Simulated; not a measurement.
# Sr2Se2O6, PBE: a self-consistent calculation at fixed positions

Program: an electronic-structure code (development build), plane waves with its own PAW datasets. The cell is strained, with displaced atoms. It was generated, and needn't be a real material.

## Input

Lengths are in Å, energies in eV and positions fractional. Keys for the starting density, mixing and convergence are left out.

```yaml
crystal:
  lattice:
    - [6.444853, 0.053681, 0.004854]
    - [0.044732, 5.435604, 0.01928]
    - [-1.305056, 0.004072, 4.246918]
  atoms:
    - { symbol: Sr, position: [0.692825, 0.232446, 0.337212] }
    - { symbol: Sr, position: [0.285926, 0.739628, 0.629995] }
    - { symbol: Se, position: [0.160544, 0.291212, 0.08642] }
    - { symbol: Se, position: [0.854922, 0.767861, 0.942844] }
    - { symbol: O, position: [0.098683, 0.228407, 0.679372] }
    - { symbol: O, position: [0.868646, 0.749379, 0.332309] }
    - { symbol: O, position: [0.340138, 0.501244, 0.176933] }
    - { symbol: O, position: [0.669479, 0.998431, 0.808681] }
    - { symbol: O, position: [0.682818, 0.515677, 0.839235] }
    - { symbol: O, position: [0.347166, 0.996982, 0.143849] }
kpoints:
  mp_grid: { grid: [3, 4, 4], shift: [0.5, 0.0, 0.0] }
magnetization:
  spin_polarized: false
scf:
  occupations: { method: methfessel_paxton, width: 0.0169 }
  lower_state_search: "off"
hamiltonian:
  pseudopotentials: { kind: paw }
  xc: pbe
basis:
  ecutwfc: 420
```

## Result

- Free energy: -21433.7323 eV per cell, -2143.3732 eV per atom (its zero depends on the PAW datasets)
- Energy extrapolated to zero smearing: -21433.7323 eV per cell
- Valence electrons: 88
- k-points at the start of the run: 26
- Spin: not polarised

Electrons near each atom are the smooth valence density's integral over a sphere (radii in Å: Sr 1.40, Se 1.40, O 0.95). The spheres may overlap, only waves up to 11 Å⁻¹ are summed, and the values aren't ionic charges.

| Atom | Electrons |
|---|---|
| Sr 1 | 8.05 |
| Sr 2 | 8.01 |
| Se 3 | 16.49 |
| Se 4 | 16.71 |
| O 5 | 5.67 |
| O 6 | 5.74 |
| O 7 | 5.88 |
| O 8 | 5.77 |
| O 9 | 5.71 |
| O 10 | 5.60 |

Long-wave Fourier components of the smooth valence density, as the integral over the cell of the density times exp(-iG·r), in electrons:

| h k l | d, Å | Re | Im |
|---|---|---|---|
| 1 0 0 | 6.161 | 8.72 | 0.56 |
| 0 1 0 | 5.435 | -0.79 | 1.20 |
| 0 0 1 | 4.248 | 20.3 | -2.19 |
| 1 1 0 | 4.112 | -16.3 | 5.21 |
| 1 0 -1 | 4.104 | 15.2 | -1.31 |
| 1 -1 0 | 4.040 | 14.0 | 3.25 |
| 0 1 1 | 3.358 | -11.4 | 3.07 |
| 0 1 -1 | 3.336 | 8.17 | -2.44 |
| 1 1 -1 | 3.283 | -25.4 | -0.05 |
| 1 -1 -1 | 3.267 | 19.6 | 0.07 |
| 1 0 1 | 3.099 | -3.74 | 1.43 |
| 2 0 0 | 3.081 | -23.0 | 0.95 |
| 2 0 -1 | 2.936 | -14.5 | 1.28 |
| 0 2 0 | 2.717 | -18.0 | 3.98 |

This state isn't known to be the ground state.
